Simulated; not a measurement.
# I2P2As2, r2SCAN with spin-orbit coupling: a self-consistent calculation at fixed positions

Program: an electronic-structure code (development build), plane waves with its own PAW datasets. The cell is a known structure type with other elements put in, at an estimated volume. It was generated, and needn't be a real material.

## Input

Lengths are in Å, energies in eV and positions fractional. Keys for the starting density, mixing and convergence are left out.

```yaml
crystal:
  lattice:
    - [4.951124, 0.0, 0.0]
    - [0.0, 4.951124, 0.0]
    - [0.0, 0.0, 7.992113]
  atoms:
    - { symbol: I, position: [0.0, 0.0, 0.0] }
    - { symbol: I, position: [0.5, 0.5, 0.0] }
    - { symbol: P, position: [0.5, 0.0, 0.6539] }
    - { symbol: P, position: [0.0, 0.5, 0.3461] }
    - { symbol: As, position: [0.5, 0.0, 0.2234] }
    - { symbol: As, position: [0.0, 0.5, 0.7766] }
kpoints:
  mp_grid: { grid: [4, 4, 3], shift: [0.0, 0.0, 0.0] }
magnetization:
  noncollinear: true
  spin_orbit: true
scf:
  occupations: { method: cold, width: 0.0694 }
hamiltonian:
  pseudopotentials: { kind: paw_fr }
  xc: r2scan
basis:
  ecutwfc: 500
```

## Result

- Free energy: -26263.1114 eV per cell, -4377.1852 eV per atom (its zero depends on the PAW datasets)
- Energy extrapolated to zero smearing: -26263.1090 eV per cell
- Valence electrons: 74
- k-points at the start of the run: 12
- Spin: spinor wavefunctions, with every site's spin moment under 0.01 μB

Electrons near each atom are the smooth valence density's integral over a sphere (radii in Å: I 1.40, P 1.39, As 1.40). The spheres may overlap, only waves up to 11 Å⁻¹ are summed, and the values aren't ionic charges.

| Atom | Electrons |
|---|---|
| I 1 | 15.00 |
| I 2 | 15.00 |
| P 3 | 3.72 |
| P 4 | 3.72 |
| As 5 | 13.45 |
| As 6 | 13.45 |

Long-wave Fourier components of the smooth valence density, as its integral over the cell times exp(-iG·r), in electrons:

| h k l | d, Å | Re | Im |
|---|---|---|---|
| 0 0 1 | 7.992 | 30.7 | 0.00 |
| 0 1 1 | 4.209 | 0.00 | -18.6 |
| 0 1 -1 | 4.209 | 0.00 | 18.6 |
| 1 0 1 | 4.209 | 0.00 | 18.6 |
| 1 0 -1 | 4.209 | 0.00 | -18.6 |
| 0 0 2 | 3.996 | 0.95 | 0.00 |
| 1 1 0 | 3.501 | -3.37 | 0.00 |
| 1 -1 0 | 3.501 | -3.37 | 0.00 |
| 1 1 1 | 3.207 | 19.9 | 0.00 |
| 1 1 -1 | 3.207 | 19.9 | 0.00 |
| 1 -1 1 | 3.207 | 19.9 | 0.00 |
| 1 -1 -1 | 3.207 | 19.9 | 0.00 |
| 0 1 2 | 3.110 | 0.00 | -9.98 |
| 0 1 -2 | 3.110 | 0.00 | 9.98 |

A later search on this cell and these settings reached a state 107 meV per atom lower, so the state above isn't the ground state.
